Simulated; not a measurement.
# SnOSi3, BLYP with spin-orbit coupling: a self-consistent calculation at fixed positions

Program: an electronic-structure code (development build), plane waves with its own PAW datasets. The cell is a known structure type with other elements put in, then strained and with its atoms displaced. It was generated, and needn't be a real material.

## Input

Lengths are in Å, energies in eV and positions fractional. Keys for the starting density, mixing and convergence are left out.

```yaml
crystal:
  lattice:
    - [4.536097, 0.010657, 0.034606]
    - [0.010657, 4.524632, 0.004142]
    - [0.034606, 0.004142, 4.451227]
  atoms:
    - { symbol: Sn, position: [0.032626, 0.012439, 0.995237] }
    - { symbol: O, position: [0.491195, 0.492114, 0.522112] }
    - { symbol: Si, position: [0.986117, 0.485372, 0.49918] }
    - { symbol: Si, position: [0.47753, 0.987279, 0.530585] }
    - { symbol: Si, position: [0.515506, 0.472706, 0.012343] }
kpoints:
  mp_grid: { grid: [4, 4, 4], shift: [0.5, 0.5, 0.5] }
magnetization:
  noncollinear: true
  spin_orbit: true
scf:
  occupations: { method: cold, width: 0.2733 }
hamiltonian:
  pseudopotentials: { kind: paw_fr }
  xc: blyp
basis:
  ecutwfc: 420
```

## Result

- Free energy: -8526.0273 eV per cell, -1705.2055 eV per atom (its zero depends on the PAW datasets)
- Energy extrapolated to zero smearing: -8526.0435 eV per cell
- Valence electrons: 32
- k-points at the start of the run: 32
- Spin: spinor wavefunctions, with every site's spin moment under 0.01 μB

Electrons near each atom are the smooth valence density's integral over a sphere (radii in Å: Sn 1.40, O 0.95, Si 1.40). The spheres may overlap, only waves up to 11 Å⁻¹ are summed, and the values aren't ionic charges.

| Atom | Electrons |
|---|---|
| Sn 1 | 12.21 |
| O 2 | 5.62 |
| Si 3 | 2.91 |
| Si 4 | 2.94 |
| Si 5 | 2.95 |

Long-wave Fourier components of the smooth valence density, as its integral over the cell times exp(-iG·r), in electrons:

| h k l | d, Å | Re | Im |
|---|---|---|---|
| 1 0 0 | 4.536 | 3.10 | -2.35 |
| 0 1 0 | 4.525 | 3.30 | -1.48 |
| 0 0 1 | 4.451 | 3.35 | 1.25 |
| 1 1 0 | 3.211 | 11.6 | -2.31 |
| 1 0 1 | 3.201 | 11.8 | -1.83 |
| 1 -1 0 | 3.196 | 11.8 | -1.45 |
| 0 1 1 | 3.176 | 11.9 | -0.67 |
| 0 1 -1 | 3.170 | 11.8 | -0.57 |
| 1 0 -1 | 3.153 | 11.4 | -0.79 |
| 1 1 1 | 2.619 | 4.76 | -1.55 |
| 1 -1 1 | 2.608 | 4.91 | -0.45 |
| 1 1 -1 | 2.589 | 4.55 | -2.74 |
| 1 -1 -1 | 2.584 | 4.75 | -1.65 |
| 2 0 0 | 2.268 | 9.95 | -1.95 |

This state isn't known to be the ground state.
